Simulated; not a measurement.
# Ag2K2F8, PBE: a self-consistent calculation at fixed positions

Program: an electronic-structure code (development build), plane waves with its own PAW datasets. The cell is a slab in vacuum. It was generated, and needn't be a real material.

## Input

Lengths are in Å, energies in eV and positions fractional. Keys for the starting density, mixing and convergence are left out.

```yaml
crystal:
  lattice:
    - [7.000236, 0.0, 0.0]
    - [2.413623, 5.293797, 0.0]
    - [0.0, 0.0, 20.1363407]
  atoms:
    - { symbol: Ag, position: [0.348216, 0.321811, 0.59136697] }
    - { symbol: Ag, position: [0.144543, 0.936453, 0.46334477] }
    - { symbol: K, position: [0.54766, 0.201387, 0.40120455] }
    - { symbol: K, position: [0.769157, 0.625159, 0.53032595] }
    - { symbol: F, position: [0.803682, 0.769851, 0.40278481] }
    - { symbol: F, position: [0.916889, 0.199462, 0.44926028] }
    - { symbol: F, position: [0.114484, 0.283437, 0.58047338] }
    - { symbol: F, position: [0.01792, 0.836578, 0.52771872] }
    - { symbol: F, position: [0.405653, 0.653332, 0.46859947] }
    - { symbol: F, position: [0.424983, 0.116668, 0.51388542] }
    - { symbol: F, position: [0.245344, 0.013655, 0.3991112] }
    - { symbol: F, position: [0.57872, 0.373984, 0.6008888] }
kpoints:
  mp_grid: { grid: [3, 4, 1], shift: [0.5, 0.0, 0.0] }
magnetization:
  spin_polarized: false
scf:
  occupations: { method: fermi_dirac }
hamiltonian:
  pseudopotentials: { kind: paw }
  xc: pbe
basis:
  ecutwfc: 420
efield:
  axis: 3
  dipole_correction: true
```

## Result

- Free energy: -24716.0731 eV per cell, -2059.6728 eV per atom (its zero depends on the PAW datasets)
- Energy extrapolated to zero smearing: -24715.9469 eV per cell
- Valence electrons: 112
- k-points at the start of the run: 7
- Spin: not polarised

Electrons near each atom are the smooth valence density's integral over a sphere (radii in Å: Ag 1.40, K 1.40, F 0.96). The spheres may overlap, only waves up to 11 Å⁻¹ are summed, and the values aren't ionic charges.

| Atom | Electrons |
|---|---|
| Ag 1 | 19.06 |
| Ag 2 | 20.32 |
| K 3 | 7.85 |
| K 4 | 7.84 |
| F 5 | 6.55 |
| F 6 | 6.83 |
| F 7 | 6.78 |
| F 8 | 6.76 |
| F 9 | 6.71 |
| F 10 | 6.67 |
| F 11 | 6.94 |
| F 12 | 6.76 |

Long-wave Fourier components of the smooth valence density, as its integral over the cell times exp(-iG·r), in electrons:

| h k l | d, Å | Re | Im |
|---|---|---|---|
| 0 0 1 | 20.136 | -100 | 0.02 |
| 0 0 2 | 10.068 | 69.5 | 0.29 |
| 0 0 3 | 6.712 | -31.0 | -1.22 |
| 1 0 0 | 6.369 | -3.03 | -22.9 |
| 1 0 1 | 6.073 | 5.56 | 14.9 |
| 1 0 -1 | 6.073 | -4.27 | 26.7 |
| 1 0 2 | 5.383 | -2.17 | -5.29 |
| 1 0 -2 | 5.383 | 12.6 | -25.0 |
| 0 1 0 | 5.294 | 12.8 | -14.6 |
| 1 1 0 | 5.291 | 4.08 | 3.46 |
| 0 1 1 | 5.120 | -0.42 | -5.42 |
| 0 1 -1 | 5.120 | -25.0 | 26.2 |
| 1 1 1 | 5.117 | -14.0 | -7.27 |
| 1 1 -1 | 5.117 | 3.53 | 4.81 |

This state isn't known to be the ground state.
